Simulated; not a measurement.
# K2S2Rb2, r2SCAN: a self-consistent calculation at fixed positions

Program: an electronic-structure code (development build), plane waves with its own PAW datasets. The cell is a known structure type with other elements put in, at an estimated volume, with no exact symmetry. It was generated, and needn't be a real material.

## Input

Lengths are in Å, energies in eV and positions fractional. Keys for the starting density, mixing and convergence are left out.

```yaml
crystal:
  lattice:
    - [4.72972339, 0.01125912, -0.0018542]
    - [0.01125912, 4.81319206, -0.0016032]
    - [-0.00304073, -0.00263, 8.04284856]
  atoms:
    - { symbol: K, position: [0.958615, 0.024516, 0.001122] }
    - { symbol: K, position: [0.52268, 0.538789, 0.038799] }
    - { symbol: S, position: [0.00088, 0.443726, 0.195313] }
    - { symbol: S, position: [0.556878, 0.949931, 0.826718] }
    - { symbol: Rb, position: [0.987201, 0.588339, 0.663931] }
    - { symbol: Rb, position: [0.542835, 0.044632, 0.352007] }
kpoints:
  mp_grid: { grid: [4, 4, 3], shift: [0.5, 0.0, 0.0] }
magnetization:
  spin_polarized: false
scf:
  occupations: { method: cold, width: 0.0326 }
  lower_state_search: "off"
hamiltonian:
  pseudopotentials: { kind: paw }
  xc: r2scan
basis:
  ecutwfc: 500
```

## Result

- Free energy: -11456.9438 eV per cell, -1909.4906 eV per atom (its zero depends on the PAW datasets)
- Energy extrapolated to zero smearing: -11456.9438 eV per cell
- Valence electrons: 48
- k-points at the start of the run: 24
- Spin: not polarised

Electrons near each atom are the smooth valence density's integral over a sphere (radii in Å: K 1.40, S 1.32, Rb 1.40). The spheres may overlap, only waves up to 11 Å⁻¹ are summed, and the values aren't ionic charges.

| Atom | Electrons |
|---|---|
| K 1 | 8.16 |
| K 2 | 8.07 |
| S 3 | 5.42 |
| S 4 | 5.45 |
| Rb 5 | 7.48 |
| Rb 6 | 7.47 |

Long-wave Fourier components of the smooth valence density, as the integral over the cell of the density times exp(-iG·r), in electrons:

| h k l | d, Å | Re | Im |
|---|---|---|---|
| 0 0 1 | 8.043 | 11.8 | -1.87 |
| 0 1 0 | 4.813 | 0.88 | 2.02 |
| 1 0 0 | 4.730 | 0.36 | 6.46 |
| 0 1 -1 | 4.131 | 6.10 | -0.19 |
| 0 1 1 | 4.129 | -5.98 | 0.25 |
| 1 0 -1 | 4.078 | 0.25 | -1.19 |
| 1 0 1 | 4.076 | -0.29 | 5.23 |
| 0 0 2 | 4.021 | 1.93 | -1.84 |
| 1 1 0 | 3.381 | -4.04 | 2.19 |
| 1 -1 0 | 3.366 | -3.62 | 3.10 |
| 1 1 -1 | 3.118 | 13.4 | -2.48 |
| 1 1 1 | 3.116 | 10.6 | -5.60 |
| 1 -1 -1 | 3.105 | 10.7 | 5.39 |
| 1 -1 1 | 3.105 | 14.0 | 4.82 |

This state isn't known to be the ground state.
